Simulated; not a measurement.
# Cr2Cu2O4, PBE +U: a self-consistent calculation at fixed positions

Program: an electronic-structure code (development build), plane waves with its own PAW datasets. The cell is a known structure type with other elements put in, at an estimated volume. It was generated, and needn't be a real material.

## Input

Lengths are in Å, energies in eV and positions fractional. Keys for the starting density, mixing and convergence are left out.

```yaml
crystal:
  lattice:
    - [2.76841214, 0.0, 0.0]
    - [-1.38420657, 2.39751929, 0.0]
    - [0.0, 0.0, 11.07040804]
  atoms:
    - { symbol: Cr, position: [0.3333, 0.6667, 0.25], spin: 3.0 }
    - { symbol: Cr, position: [0.6666, 0.3333, 0.75], spin: -3.0 }
    - { symbol: Cu, position: [0.0, 0.0, 0.0], spin: 1.0 }
    - { symbol: Cu, position: [0.0, 0.0, 0.5], spin: -1.0 }
    - { symbol: O, position: [0.3333, 0.6667, 0.0843] }
    - { symbol: O, position: [0.6666, 0.3333, 0.5843] }
    - { symbol: O, position: [0.3333, 0.6667, 0.4157] }
    - { symbol: O, position: [0.6667, 0.3334, 0.9157] }
kpoints:
  mp_grid: { grid: [7, 7, 2], shift: [0.0, 0.0, 0.0] }
magnetization:
  spin_polarized: true
scf:
  occupations: { method: fermi_dirac }
hamiltonian:
  pseudopotentials: { kind: paw }
  xc: pbe
  hubbard:
    projectors: all-electron-ortho-atomic
    sites: [{ species: Cu, l: d, u_eff: 4.9 }]
basis:
  ecutwfc: 420
```

## Result

- Free energy: -22265.1692 eV per cell, -2783.1462 eV per atom (its zero depends on the PAW datasets)
- Energy extrapolated to zero smearing: -22265.1040 eV per cell
- Valence electrons: 90
- k-points at the start of the run: 50
- Spin: collinear
- Total spin moment of the cell: about -2.3 μB

Electrons near each atom are the smooth valence density's integral over a sphere (radii in Å: Cr 1.40, Cu 1.40, O 0.95). The spheres may overlap, only waves up to 11 Å⁻¹ are summed, and the values aren't ionic charges. The spin moments are the program's own, from other spheres that don't overlap.

| Atom | Electrons | Spin moment, μB |
|---|---|---|
| Cr 1 | 14.02 | -1.70 |
| Cr 2 | 14.02 | -1.70 |
| Cu 3 | 20.70 | 0.71 |
| Cu 4 | 20.70 | 0.71 |
| O 5 | 5.86 | 0.24 |
| O 6 | 5.86 | 0.24 |
| O 7 | 5.86 | 0.24 |
| O 8 | 5.86 | 0.24 |

Long-wave Fourier components of the smooth valence density, as its integral over the cell times exp(-iG·r), in electrons:

| h k l | d, Å | Re | Im |
|---|---|---|---|
| 0 0 2 | 5.535 | 21.0 | 0.00 |
| 0 0 4 | 2.768 | 36.8 | 0.00 |
| 0 1 0 | 2.397 | 10.4 | 0.00 |
| 1 -1 0 | 2.397 | 10.4 | 0.00 |
| 1 0 0 | 2.397 | 10.4 | 0.00 |
| 0 1 1 | 2.343 | 19.8 | 0.00 |
| 0 1 -1 | 2.343 | -19.8 | 0.00 |
| 1 -1 1 | 2.343 | 19.8 | 0.01 |
| 1 -1 -1 | 2.343 | -19.8 | -0.01 |
| 1 0 1 | 2.343 | -19.8 | 0.00 |
| 1 0 -1 | 2.343 | 19.8 | 0.01 |
| 0 1 2 | 2.200 | 28.3 | 0.00 |
| 0 1 -2 | 2.200 | 28.3 | 0.00 |
| 1 -1 2 | 2.200 | 28.3 | 0.00 |

This state isn't known to be the ground state.
